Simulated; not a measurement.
# C3NPr2B4, r2SCAN: a self-consistent calculation at fixed positions

Program: an electronic-structure code (development build), plane waves with its own PAW datasets. The cell is a crystal's, with a point defect. It was generated, and needn't be a real material.

## Input

Lengths are in Å, energies in eV and positions fractional. Keys for the starting density, mixing and convergence are left out.

```yaml
crystal:
  lattice:
    - [5.430525, 0.063062, 0.010413]
    - [0.063062, 5.437044, -0.01121]
    - [0.007382, -0.007947, 3.850643]
  atoms:
    - { symbol: C, position: [0.167817, 0.679249, 0.51607] }
    - { symbol: C, position: [0.340592, 0.150679, 0.534848] }
    - { symbol: C, position: [0.83901, 0.335508, 0.497641] }
    - { symbol: "N", position: [0.649151, 0.862543, 0.522817] }
    - { symbol: Pr, position: [0.031409, 0.025085, 0.035741] }
    - { symbol: Pr, position: [0.490439, 0.496241, 0.945545] }
    - { symbol: B, position: [0.345289, 0.853582, 0.468024] }
    - { symbol: B, position: [0.112523, 0.331547, 0.487194] }
    - { symbol: B, position: [0.651075, 0.127393, 0.445801] }
    - { symbol: B, position: [0.874283, 0.661672, 0.473568] }
kpoints:
  mp_grid: { grid: [4, 4, 5], shift: [0.5, 0.5, 0.0] }
magnetization:
  spin_polarized: false
scf:
  occupations: { method: fermi_dirac }
  lower_state_search: standard
hamiltonian:
  pseudopotentials: { kind: paw }
  xc: r2scan
basis:
  ecutwfc: 500
```

## Result

- Free energy: -15664.4376 eV per cell, -1566.4438 eV per atom (its zero depends on the PAW datasets)
- Energy extrapolated to zero smearing: -15664.1791 eV per cell
- Valence electrons: 55
- k-points at the start of the run: 40
- Spin: not polarised

Electrons near each atom are the smooth valence density's integral over a sphere (radii in Å: C 1.06, N 1.02, Pr 1.40, B 1.15). The spheres may overlap, only waves up to 11 Å⁻¹ are summed, and the values aren't ionic charges.

| Atom | Electrons |
|---|---|
| C 1 | 4.31 |
| C 2 | 4.19 |
| C 3 | 4.27 |
| N 4 | 5.19 |
| Pr 5 | 10.61 |
| Pr 6 | 10.46 |
| B 7 | 3.97 |
| B 8 | 3.66 |
| B 9 | 3.83 |
| B 10 | 3.29 |

Long-wave Fourier components of the smooth valence density, as its integral over the cell times exp(-iG·r), in electrons:

| h k l | d, Å | Re | Im |
|---|---|---|---|
| 0 1 0 | 5.436 | 2.24 | -0.99 |
| 1 0 0 | 5.429 | -0.32 | -1.89 |
| 1 1 0 | 3.887 | 8.25 | -2.29 |
| 0 0 1 | 3.851 | -5.37 | 0.84 |
| 1 -1 0 | 3.798 | 8.04 | 1.04 |
| 0 1 -1 | 3.148 | -1.17 | 1.29 |
| 1 0 1 | 3.147 | 0.81 | -5.75 |
| 0 1 1 | 3.136 | -1.92 | -4.95 |
| 1 0 -1 | 3.135 | -0.02 | 1.63 |
| 1 1 -1 | 2.736 | 14.0 | -0.91 |
| 1 1 1 | 2.735 | 12.9 | -1.11 |
| 0 2 0 | 2.718 | 4.13 | -0.06 |
| 2 0 0 | 2.715 | 4.50 | -2.25 |
| 1 -1 1 | 2.712 | 13.5 | 0.03 |

This state isn't known to be the ground state.
